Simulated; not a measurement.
# CaSe, PBE: a self-consistent calculation at fixed positions

Program: an electronic-structure code (development build), plane waves with its own PAW datasets. The cell is a known structure type with other elements put in, then strained and with its atoms displaced. It was generated, and needn't be a real material.

## Input

Lengths are in Å, energies in eV and positions fractional. Keys for the starting density, mixing and convergence are left out.

```yaml
crystal:
  lattice:
    - [-0.000617, 2.899488, 2.901429]
    - [2.917365, -0.036497, 2.937309]
    - [2.934982, 2.952985, -0.054114]
  atoms:
    - { symbol: Ca, position: [0.01966, 0.922114, 0.062609] }
    - { symbol: Se, position: [0.549247, 0.488987, 0.530589] }
kpoints:
  mp_grid: { grid: [5, 5, 5], shift: [0.0, 0.0, 0.0] }
magnetization:
  spin_polarized: false
scf:
  occupations: { method: gaussian, width: 0.0345 }
  lower_state_search: "off"
hamiltonian:
  pseudopotentials: { kind: paw }
  xc: pbe
basis:
  ecutwfc: 420
```

## Result

- Free energy: -7289.8192 eV per cell, -3644.9096 eV per atom (its zero depends on the PAW datasets)
- Energy extrapolated to zero smearing: -7289.8192 eV per cell
- Valence electrons: 26
- k-points at the start of the run: 63
- Spin: not polarised

Electrons near each atom are the smooth valence density's integral over a sphere (radii in Å: Ca 1.40, Se 1.40). The spheres may overlap, only waves up to 11 Å⁻¹ are summed, and the values aren't ionic charges.

| Atom | Electrons |
|---|---|
| Ca 1 | 8.50 |
| Se 2 | 15.18 |

Long-wave Fourier components of the smooth valence density, as its integral over the cell times exp(-iG·r), in electrons:

| h k l | d, Å | Re | Im |
|---|---|---|---|
| 0 0 1 | 3.442 | -5.96 | -0.12 |
| 0 1 0 | 3.414 | -6.38 | 2.12 |
| 1 0 0 | 3.360 | -5.12 | 2.83 |
| 1 1 1 | 3.359 | -4.54 | 4.78 |
| 1 1 0 | 2.945 | 15.7 | -0.62 |
| 1 0 1 | 2.943 | 14.3 | -7.94 |
| 0 1 1 | 2.926 | 16.2 | -0.80 |
| 0 1 -1 | 2.115 | 10.4 | 5.10 |
| 1 0 -1 | 2.082 | 11.7 | 0.07 |
| 1 1 2 | 2.081 | 10.0 | -6.26 |
| 1 2 1 | 2.070 | 10.9 | -1.17 |
| 1 -1 0 | 2.069 | 10.5 | -5.13 |
| 2 1 1 | 2.051 | 9.53 | -5.93 |
| 1 1 -1 | 1.794 | -4.66 | 2.40 |

This state isn't known to be the ground state.
